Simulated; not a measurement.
# BiGa, a composed functional: a self-consistent calculation at fixed positions

Program: an electronic-structure code (development build), plane waves with its own PAW datasets. The cell is a known structure type with other elements put in, at an estimated volume. It was generated, and needn't be a real material.

## Input

Lengths are in Å, energies in eV and positions fractional. Keys for the starting density, mixing and convergence are left out.

```yaml
crystal:
  lattice:
    - [0.0, 2.963254, 2.963254]
    - [2.963254, 0.0, 2.963254]
    - [2.963254, 2.963254, 0.0]
  atoms:
    - { symbol: Bi, position: [0.0, 0.0, 0.0] }
    - { symbol: Ga, position: [0.5, 0.5, 0.5] }
kpoints:
  mp_grid: { grid: [5, 5, 5], shift: [0.0, 0.0, 0.0] }
magnetization:
  spin_polarized: false
scf:
  occupations: { method: fermi_dirac, width: 0.0921 }
  lower_state_search: "off"
hamiltonian:
  pseudopotentials: { kind: paw }
  xc: { exchange: slater, correlation: vwn5 }
basis:
  ecutwfc: 420
```

## Result

- Free energy: -15793.9145 eV per cell, -7896.9572 eV per atom (its zero depends on the PAW datasets)
- Energy extrapolated to zero smearing: -15793.9034 eV per cell
- Valence electrons: 28
- k-points at the start of the run: 10
- Spin: not polarised

Electrons near each atom are the smooth valence density's integral over a sphere (radii in Å: Bi 1.40, Ga 1.40). The spheres may overlap, only waves up to 11 Å⁻¹ are summed, and the values aren't ionic charges.

| Atom | Electrons |
|---|---|
| Bi 1 | 12.79 |
| Ga 2 | 11.95 |

Long-wave Fourier components of the smooth valence density, as its integral over the cell times exp(-iG·r), in electrons:

| h k l | d, Å | Re | Im |
|---|---|---|---|
| 0 0 1 | 3.422 | -0.73 | 0.00 |
| 0 1 0 | 3.422 | -0.73 | 0.00 |
| 1 0 0 | 3.422 | -0.73 | 0.00 |
| 1 1 1 | 3.422 | -0.73 | 0.00 |
| 0 1 1 | 2.963 | 16.8 | 0.00 |
| 1 0 1 | 2.963 | 16.8 | 0.00 |
| 1 1 0 | 2.963 | 16.8 | 0.00 |
| 0 1 -1 | 2.095 | 11.9 | 0.00 |
| 1 0 -1 | 2.095 | 11.9 | 0.00 |
| 1 1 2 | 2.095 | 11.9 | 0.00 |
| 1 2 1 | 2.095 | 11.9 | 0.00 |
| 1 -1 0 | 2.095 | 11.9 | 0.00 |
| 2 1 1 | 2.095 | 11.9 | 0.00 |
| 0 1 2 | 1.787 | -2.86 | 0.00 |

This state isn't known to be the ground state.
